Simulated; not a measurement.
# CsCdBr3, HSE06 with spin-orbit coupling: a self-consistent calculation at fixed positions

Program: an electronic-structure code (development build), plane waves with its own PAW datasets. The cell matches entry 1010122 of the Crystallography Open Database, at 1.013 times its volume per atom.

## Input

Lengths are in Å, energies in eV and positions fractional. Keys for the starting density, mixing and convergence are left out.

```yaml
crystal:
  lattice:
    - [5.353065, 0.0, 0.0]
    - [0.0, 5.353065, 0.0]
    - [0.0, 0.0, 5.353065]
  atoms:
    - { symbol: Cs, position: [0.0, 0.0, 0.0] }
    - { symbol: Cd, position: [0.5, 0.5, 0.5] }
    - { symbol: Br, position: [0.0, 0.5, 0.5] }
    - { symbol: Br, position: [0.5, 0.0, 0.5] }
    - { symbol: Br, position: [0.5, 0.5, 0.0] }
kpoints:
  mp_grid: { grid: [2, 2, 2], shift: [0, 0, 0] }
magnetization:
  noncollinear: true
  spin_orbit: true
scf:
  occupations: { method: gaussian, width: 0.0322 }
hamiltonian:
  pseudopotentials: { kind: paw_fr }
  xc: hse06
basis:
  ecutwfc: 420
```

## Result

The hybrid ran on the mesh above. Its free energy and density were then corrected to a 4×4×4 mesh, by adding the change that a PBE run showed between the two meshes.

- Free energy: -22290.7039 eV per cell, -4458.1408 eV per atom (its zero depends on the PAW datasets)
- Valence electrons: 50
- k-points at the start of the run: 4
- Spin: spinor wavefunctions, with every site's spin moment under 0.01 μB

Electrons near each atom are the smooth valence density's integral over a sphere (radii in Å: Cs 1.40, Cd 1.40, Br 1.40). The spheres may overlap, only waves up to 11 Å⁻¹ are summed, and the values aren't ionic charges.

| Atom | Electrons |
|---|---|
| Cs 1 | 6.69 |
| Cd 2 | 18.66 |
| Br 3 | 6.17 |
| Br 4 | 6.17 |
| Br 5 | 6.17 |

Long-wave Fourier components of the smooth valence density, as the integral over the cell of the density times exp(-iG·r), in electrons:

| h k l | d, Å | Re | Im |
|---|---|---|---|
| 0 0 1 | 5.353 | -16.5 | 0.00 |
| 0 1 0 | 5.353 | -16.5 | 0.00 |
| 1 0 0 | 5.353 | -16.5 | 0.00 |
| 0 1 1 | 3.785 | 15.5 | 0.00 |
| 0 1 -1 | 3.785 | 15.5 | 0.00 |
| 1 0 1 | 3.785 | 15.5 | 0.00 |
| 1 0 -1 | 3.785 | 15.5 | 0.00 |
| 1 1 0 | 3.785 | 15.5 | 0.00 |
| 1 -1 0 | 3.785 | 15.5 | 0.00 |
| 1 1 1 | 3.091 | -1.38 | 0.00 |
| 1 1 -1 | 3.091 | -1.38 | 0.00 |
| 1 -1 1 | 3.091 | -1.38 | 0.00 |
| 1 -1 -1 | 3.091 | -1.38 | 0.00 |
| 0 0 2 | 2.676 | 21.4 | 0.00 |

This state isn't known to be the ground state.
